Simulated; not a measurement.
# Au2Sr2Sb2, RPBE with spin-orbit coupling: a self-consistent calculation at fixed positions

Program: an electronic-structure code (development build), plane waves with its own PAW datasets. The cell matches entry 1510286 of the Crystallography Open Database, at 1.023 times its volume per atom.

## Input

Lengths are in Å, energies in eV and positions fractional. Keys for the starting density, mixing and convergence are left out.

```yaml
crystal:
  lattice:
    - [4.70806536, 0.0, 0.0]
    - [-2.35403268, 4.07730351, 0.0]
    - [0.0, 0.0, 8.7631285]
  atoms:
    - { symbol: Au, position: [0.0, 0.0, 0.0] }
    - { symbol: Au, position: [0.0, 0.0, 0.5] }
    - { symbol: Sr, position: [0.3333, 0.6667, 0.25] }
    - { symbol: Sr, position: [0.6666, 0.3333, 0.75] }
    - { symbol: Sb, position: [0.3333, 0.6667, 0.75] }
    - { symbol: Sb, position: [0.6666, 0.3333, 0.25] }
kpoints:
  mp_grid: { grid: [5, 5, 2], shift: [0.0, 0.0, 0.0] }
magnetization:
  noncollinear: true
  spin_orbit: true
scf:
  occupations: { method: fermi_dirac }
hamiltonian:
  pseudopotentials: { kind: paw_fr }
  xc: rpbe
basis:
  ecutwfc: 420
```

## Result

- Free energy: -46494.0565 eV per cell, -7749.0094 eV per atom (its zero depends on the PAW datasets)
- Energy extrapolated to zero smearing: -46493.9981 eV per cell
- Valence electrons: 88
- k-points at the start of the run: 18
- Spin: spinor wavefunctions, with every site's spin moment under 0.01 μB

Electrons near each atom are the smooth valence density's integral over a sphere (radii in Å: Au 1.40, Sr 1.40, Sb 1.40). The spheres may overlap, only waves up to 11 Å⁻¹ are summed, and the values aren't ionic charges.

| Atom | Electrons |
|---|---|
| Au 1 | 17.66 |
| Au 2 | 17.66 |
| Sr 3 | 8.33 |
| Sr 4 | 8.33 |
| Sb 5 | 13.27 |
| Sb 6 | 13.27 |

Long-wave Fourier components of the smooth valence density, as its integral over the cell times exp(-iG·r), in electrons:

| h k l | d, Å | Re | Im |
|---|---|---|---|
| 0 0 2 | 4.382 | -6.21 | 0.00 |
| 1 0 0 | 4.077 | 11.8 | -0.01 |
| 1 -1 0 | 4.077 | 11.8 | -0.01 |
| 0 1 0 | 4.077 | 11.8 | 0.00 |
| 1 0 1 | 3.697 | 8.06 | 0.00 |
| 1 0 -1 | 3.697 | -8.06 | 0.00 |
| 1 -1 1 | 3.697 | -8.06 | 0.00 |
| 1 -1 -1 | 3.697 | 8.06 | 0.00 |
| 0 1 1 | 3.697 | -8.07 | 0.00 |
| 0 1 -1 | 3.697 | 8.07 | 0.00 |
| 1 0 2 | 2.985 | 36.8 | 0.00 |
| 1 0 -2 | 2.985 | 36.8 | 0.00 |
| 1 -1 2 | 2.985 | 36.8 | 0.00 |
| 1 -1 -2 | 2.985 | 36.8 | 0.00 |

This state isn't known to be the ground state.
